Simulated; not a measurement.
# Y2Gd2Se4, r2SCAN +U: a self-consistent calculation at fixed positions

Program: an electronic-structure code (development build), plane waves with its own PAW datasets. The cell is a known structure type with other elements put in, at an estimated volume. It was generated, and needn't be a real material.

## Input

Lengths are in Å, energies in eV and positions fractional. Keys for the starting density, mixing and convergence are left out.

```yaml
crystal:
  lattice:
    - [0.0, 7.239742, 0.0]
    - [-4.17987, 4.826491, 6.900149]
    - [0.0, 4.826491, 6.900149]
  atoms:
    - { symbol: "Y", position: [0.0, 0.0, 0.0], spin: 0.0 }
    - { symbol: "Y", position: [0.5, 0.5, 0.5], spin: 0.0 }
    - { symbol: Gd, position: [0.0, 0.0, 0.5], spin: 7.0 }
    - { symbol: Gd, position: [0.5, 0.5, 0.0], spin: 7.0 }
    - { symbol: Se, position: [0.01336, 0.5, 0.22996], spin: 0.0 }
    - { symbol: Se, position: [0.51336, 0.0, 0.72996], spin: 0.0 }
    - { symbol: Se, position: [0.48664, 0.0, 0.27004], spin: 0.0 }
    - { symbol: Se, position: [0.98664, 0.5, 0.77004], spin: 0.0 }
kpoints:
  mp_grid: { grid: [3, 4, 5], shift: [0.0, 0.0, 0.5] }
magnetization:
  spin_polarized: true
scf:
  occupations: { method: gaussian, width: 0.2691 }
hamiltonian:
  pseudopotentials: { kind: paw }
  xc: r2scan
  hubbard:
    projectors: all-electron-ortho-atomic
    sites: [{ species: Gd, l: f, u: 7.46, j: 0.57 }]
    double_counting: amf
basis:
  ecutwfc: 500
```

## Result

- Free energy: -48358.5545 eV per cell, -6044.8193 eV per atom (its zero depends on the PAW datasets)
- Energy extrapolated to zero smearing: -48358.4847 eV per cell
- Valence electrons: 122
- k-points at the start of the run: 31 (the crystal's symmetry wasn't imposed)
- Spin: collinear
- Total spin moment of the cell: about 2.0 μB

Electrons near each atom are the smooth valence density's integral over a sphere (radii in Å: Y 1.40, Gd 1.40, Se 1.40). The spheres may overlap, only waves up to 11 Å⁻¹ are summed, and the values aren't ionic charges. The spin moments are the program's own, from other spheres that don't overlap.

| Atom | Electrons | Spin moment, μB |
|---|---|---|
| Y 1 | 8.75 | -0.02 |
| Y 2 | 8.75 | -0.01 |
| Gd 3 | 15.66 | 1.01 |
| Gd 4 | 15.66 | 1.01 |
| Se 5 | 15.22 | 0.00 |
| Se 6 | 15.22 | 0.00 |
| Se 7 | 15.22 | 0.00 |
| Se 8 | 15.22 | 0.00 |

Long-wave Fourier components of the smooth valence density, as its integral over the cell times exp(-iG·r), in electrons:

| h k l | d, Å | Re | Im |
|---|---|---|---|
| 0 1 1 | 6.900 | -20.6 | 0.00 |
| 1 0 1 | 3.566 | -9.25 | 0.00 |
| 1 2 1 | 3.566 | -9.26 | 0.00 |
| 2 1 1 | 3.566 | -9.25 | 0.00 |
| 0 2 2 | 3.450 | -10.9 | 0.00 |
| 1 1 0 | 3.417 | -12.3 | 0.00 |
| 1 -1 0 | 3.417 | -12.3 | 0.00 |
| 2 2 2 | 3.417 | -12.3 | 0.00 |
| 2 0 0 | 2.966 | 73.5 | 0.00 |
| 1 1 2 | 2.966 | 73.5 | 0.00 |
| 1 3 2 | 2.966 | 73.5 | 0.00 |
| 1 0 -1 | 2.725 | -1.17 | 0.00 |
| 1 -2 -1 | 2.725 | -1.16 | 0.00 |
| 2 3 3 | 2.725 | -1.16 | 0.00 |

This state isn't known to be the ground state.
